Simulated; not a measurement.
# TiTe, r2SCAN: a self-consistent calculation at fixed positions

Program: an electronic-structure code (development build), plane waves with its own PAW datasets. The cell is a known structure type with other elements put in, at an estimated volume. It was generated, and needn't be a real material.

## Input

Lengths are in Å, energies in eV and positions fractional. Keys for the starting density, mixing and convergence are left out.

```yaml
crystal:
  lattice:
    - [0.0, 2.626594, 2.626594]
    - [2.626594, 0.0, 2.626594]
    - [2.626594, 2.626594, 0.0]
  atoms:
    - { symbol: Ti, position: [0.0, 0.0, 0.0] }
    - { symbol: Te, position: [0.5, 0.5, 0.5] }
kpoints:
  mp_grid: { grid: [6, 6, 6], shift: [0.0, 0.0, 0.0] }
magnetization:
  spin_polarized: false
scf:
  occupations: { method: fermi_dirac }
  lower_state_search: "off"
hamiltonian:
  pseudopotentials: { kind: paw }
  xc: r2scan
basis:
  ecutwfc: 500
```

## Result

- Free energy: -9499.4152 eV per cell, -4749.7076 eV per atom (its zero depends on the PAW datasets)
- Energy extrapolated to zero smearing: -9499.3706 eV per cell
- Valence electrons: 28
- k-points at the start of the run: 16
- Spin: not polarised

Electrons near each atom are the smooth valence density's integral over a sphere (radii in Å: Ti 1.40, Te 1.40). The spheres may overlap, only waves up to 11 Å⁻¹ are summed, and the values aren't ionic charges.

| Atom | Electrons |
|---|---|
| Ti 1 | 11.25 |
| Te 2 | 14.60 |

Long-wave Fourier components of the smooth valence density, as its integral over the cell times exp(-iG·r), in electrons:

| h k l | d, Å | Re | Im |
|---|---|---|---|
| 0 0 1 | 3.033 | -2.11 | 0.00 |
| 0 1 0 | 3.033 | -2.11 | 0.00 |
| 1 0 0 | 3.033 | -2.11 | 0.00 |
| 1 1 1 | 3.033 | -2.11 | 0.00 |
| 0 1 1 | 2.627 | 14.8 | 0.00 |
| 1 0 1 | 2.627 | 14.8 | 0.00 |
| 1 1 0 | 2.627 | 14.8 | 0.00 |
| 0 1 -1 | 1.857 | 9.76 | 0.00 |
| 1 0 -1 | 1.857 | 9.76 | 0.00 |
| 1 1 2 | 1.857 | 9.76 | 0.00 |
| 1 2 1 | 1.857 | 9.76 | 0.00 |
| 1 -1 0 | 1.857 | 9.76 | 0.00 |
| 2 1 1 | 1.857 | 9.76 | 0.00 |
| 0 1 2 | 1.584 | -0.77 | 0.00 |

This state isn't known to be the ground state.
